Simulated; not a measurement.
# Cu2La2Se2O2, PBE: a self-consistent calculation at fixed positions

Program: an electronic-structure code (development build), plane waves with its own PAW datasets. The cell is strained, with displaced atoms. It was generated, and needn't be a real material.

## Input

Lengths are in Å, energies in eV and positions fractional. Keys for the starting density, mixing and convergence are left out.

```yaml
crystal:
  lattice:
    - [4.060679, 0.007968, 0.03186]
    - [0.007968, 4.094544, 0.020064]
    - [0.068916, 0.043401, 8.929336]
  atoms:
    - { symbol: Cu, position: [0.267584, 0.7532, 0.505183] }
    - { symbol: Cu, position: [0.744534, 0.261972, 0.500397] }
    - { symbol: La, position: [0.259669, 0.254478, 0.13508] }
    - { symbol: La, position: [0.744587, 0.757751, 0.857685] }
    - { symbol: Se, position: [0.242293, 0.240245, 0.666589] }
    - { symbol: Se, position: [0.751275, 0.75675, 0.32931] }
    - { symbol: O, position: [0.249002, 0.749161, 0.002225] }
    - { symbol: O, position: [0.744778, 0.25014, 0.999325] }
kpoints:
  mp_grid: { grid: [5, 5, 2], shift: [0.5, 0.0, 0.0] }
magnetization:
  spin_polarized: false
scf:
  occupations: { method: fermi_dirac, width: 0.0516 }
  lower_state_search: "off"
hamiltonian:
  pseudopotentials: { kind: paw }
  xc: pbe
basis:
  ecutwfc: 420
```

## Result

- Free energy: -37834.6052 eV per cell, -4729.3256 eV per atom (its zero depends on the PAW datasets)
- Energy extrapolated to zero smearing: -37834.6052 eV per cell
- Valence electrons: 104
- k-points at the start of the run: 26
- Spin: not polarised

Electrons near each atom are the smooth valence density's integral over a sphere (radii in Å: Cu 1.40, La 1.40, Se 1.40, O 0.95). The spheres may overlap, only waves up to 11 Å⁻¹ are summed, and the values aren't ionic charges.

| Atom | Electrons |
|---|---|
| Cu 1 | 18.48 |
| Cu 2 | 18.48 |
| La 3 | 8.28 |
| La 4 | 8.25 |
| Se 5 | 15.18 |
| Se 6 | 15.14 |
| O 7 | 5.71 |
| O 8 | 5.71 |

Long-wave Fourier components of the smooth valence density, as its integral over the cell times exp(-iG·r), in electrons:

| h k l | d, Å | Re | Im |
|---|---|---|---|
| 0 0 1 | 8.928 | -27.5 | 0.66 |
| 0 0 2 | 4.464 | 28.0 | -1.74 |
| 0 1 0 | 4.094 | 0.54 | 0.05 |
| 1 0 0 | 4.060 | -2.35 | 0.11 |
| 0 1 1 | 3.736 | 13.0 | 0.56 |
| 1 0 1 | 3.718 | 15.0 | 0.45 |
| 0 1 -1 | 3.708 | -12.4 | -0.50 |
| 1 0 -1 | 3.675 | -12.0 | -0.51 |
| 0 1 2 | 3.032 | -27.2 | -0.74 |
| 1 0 2 | 3.027 | -30.3 | -0.91 |
| 0 1 -2 | 3.003 | 24.0 | -0.94 |
| 1 0 -2 | 2.981 | 24.9 | -0.56 |
| 0 0 3 | 2.976 | -5.14 | 1.77 |
| 1 1 0 | 2.889 | 8.70 | -2.51 |

This state isn't known to be the ground state.
